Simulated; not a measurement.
# Tl4O2, a composed functional: a self-consistent calculation at fixed positions

Program: an electronic-structure code (development build), plane waves with its own PAW datasets. The cell is a crystal's, with a point defect. It was generated, and needn't be a real material.

## Input

Lengths are in Å, energies in eV and positions fractional. Keys for the starting density, mixing and convergence are left out.

```yaml
crystal:
  lattice:
    - [1.769354, 3.044136, 0.049519]
    - [-1.760081, 3.038782, -0.049859]
    - [0.35342, -2.028345, 12.281107]
  atoms:
    - { symbol: Tl, position: [0.305248, 0.27238, 0.869704] }
    - { symbol: Tl, position: [0.702058, 0.715628, 0.126467] }
    - { symbol: O, position: [0.134198, 0.11317, 0.370351] }
    - { symbol: Tl, position: [0.905727, 0.855769, 0.634328] }
    - { symbol: Tl, position: [0.406215, 0.44463, 0.256799] }
    - { symbol: O, position: [0.599895, 0.57163, 0.745852] }
kpoints:
  mp_grid: { grid: [4, 4, 1], shift: [0, 0, 0] }
magnetization:
  spin_polarized: false
scf:
  occupations: { method: fermi_dirac }
hamiltonian:
  pseudopotentials: { kind: paw }
  xc:
    exchange: pbe
    correlation: pbe
    exx: { coeff: 0.297, omega: 0.202 }
total_charge: 1
basis:
  ecutwfc: 420
```

## Result

The hybrid ran on the mesh above. Its free energy and density were then corrected to a 6×6×2 mesh, by adding the change that a PBE run showed between the two meshes.

- Free energy: -46929.3394 eV per cell, -7821.5566 eV per atom (its zero depends on the PAW datasets)
- Valence electrons: 63
- k-points at the start of the run: 10
- Spin: not polarised

Electrons near each atom are the smooth valence density's integral over a sphere (radii in Å: Tl 1.40, O 0.95). The spheres may overlap, only waves up to 11 Å⁻¹ are summed, and the values aren't ionic charges.

| Atom | Electrons |
|---|---|
| Tl 1 | 11.10 |
| Tl 2 | 11.47 |
| O 3 | 5.36 |
| Tl 4 | 11.09 |
| Tl 5 | 11.42 |
| O 6 | 5.52 |

Long-wave Fourier components of the smooth valence density, as its integral over the cell times exp(-iG·r), in electrons:

| h k l | d, Å | Re | Im |
|---|---|---|---|
| 0 0 1 | 12.266 | 4.09 | -1.30 |
| 0 0 2 | 6.133 | -18.9 | -4.44 |
| 0 0 3 | 4.089 | -0.67 | 4.96 |
| 0 0 4 | 3.067 | -13.9 | 0.08 |
| 1 0 0 | 3.056 | -5.20 | -0.56 |
| 1 1 -1 | 3.031 | -5.39 | -0.03 |
| 0 1 -1 | 3.029 | -5.89 | -5.17 |
| 0 1 0 | 3.023 | -5.42 | 2.02 |
| 1 1 0 | 3.001 | -5.36 | 3.96 |
| 1 0 -1 | 2.989 | -6.25 | -4.07 |
| 1 0 1 | 2.942 | -10.8 | 3.74 |
| 1 1 -2 | 2.888 | -9.50 | -1.72 |
| 0 1 -2 | 2.865 | -11.6 | 0.74 |
| 0 1 1 | 2.850 | -7.04 | 1.63 |

This state isn't known to be the ground state.
